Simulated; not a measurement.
# ORh, a composed functional: a self-consistent calculation at fixed positions

Program: an electronic-structure code (development build), plane waves with its own PAW datasets. The cell is a known structure type with other elements put in, at an estimated volume. It was generated, and needn't be a real material.

## Input

Lengths are in Å, energies in eV and positions fractional. Keys for the starting density, mixing and convergence are left out.

```yaml
crystal:
  lattice:
    - [2.492123, 0.0, 0.0]
    - [0.0, 2.492123, 0.0]
    - [0.0, 0.0, 3.524194]
  atoms:
    - { symbol: O, position: [0.0, 0.0, 0.0], spin: 0.0 }
    - { symbol: Rh, position: [0.5, 0.5, 0.5], spin: 1.0 }
kpoints:
  mp_grid: { grid: [7, 7, 5], shift: [0, 0, 0] }
magnetization:
  spin_polarized: true
scf:
  occupations: { method: cold, width: 0.0123 }
hamiltonian:
  pseudopotentials: { kind: paw }
  xc: { preset: r2scan0, exx: 0.364 }
basis:
  ecutwfc: 500
```

## Result

- Free energy: -6976.8175 eV per cell, -3488.4088 eV per atom (its zero depends on the PAW datasets)
- Energy extrapolated to zero smearing: -6976.8175 eV per cell
- Valence electrons: 23
- k-points at the start of the run: 30
- Spin: collinear
- Total spin moment of the cell: about 3.0 μB

Electrons near each atom are the smooth valence density's integral over a sphere (radii in Å: O 0.95, Rh 1.40). The spheres may overlap, only waves up to 11 Å⁻¹ are summed, and the values aren't ionic charges. The spin moments are the program's own, from other spheres that don't overlap.

| Atom | Electrons | Spin moment, μB |
|---|---|---|
| O 1 | 5.50 | 0.85 |
| Rh 2 | 16.07 | 2.16 |

Long-wave Fourier components of the smooth valence density, as its integral over the cell times exp(-iG·r), in electrons:

| h k l | d, Å | Re | Im |
|---|---|---|---|
| 0 0 1 | 3.524 | -7.09 | 0.00 |
| 0 1 0 | 2.492 | -5.03 | 0.00 |
| 1 0 0 | 2.492 | -5.03 | 0.00 |
| 0 1 1 | 2.035 | 9.92 | 0.00 |
| 0 1 -1 | 2.035 | 9.92 | 0.00 |
| 1 0 1 | 2.035 | 9.92 | 0.00 |
| 1 0 -1 | 2.035 | 9.92 | 0.00 |
| 1 1 0 | 1.762 | 7.77 | 0.00 |
| 1 -1 0 | 1.762 | 7.77 | 0.00 |
| 0 0 2 | 1.762 | 8.15 | 0.00 |
| 1 1 1 | 1.576 | -2.32 | 0.00 |
| 1 1 -1 | 1.576 | -2.32 | 0.00 |
| 1 -1 1 | 1.576 | -2.32 | 0.00 |
| 1 -1 -1 | 1.576 | -2.32 | 0.00 |

This state isn't known to be the ground state.
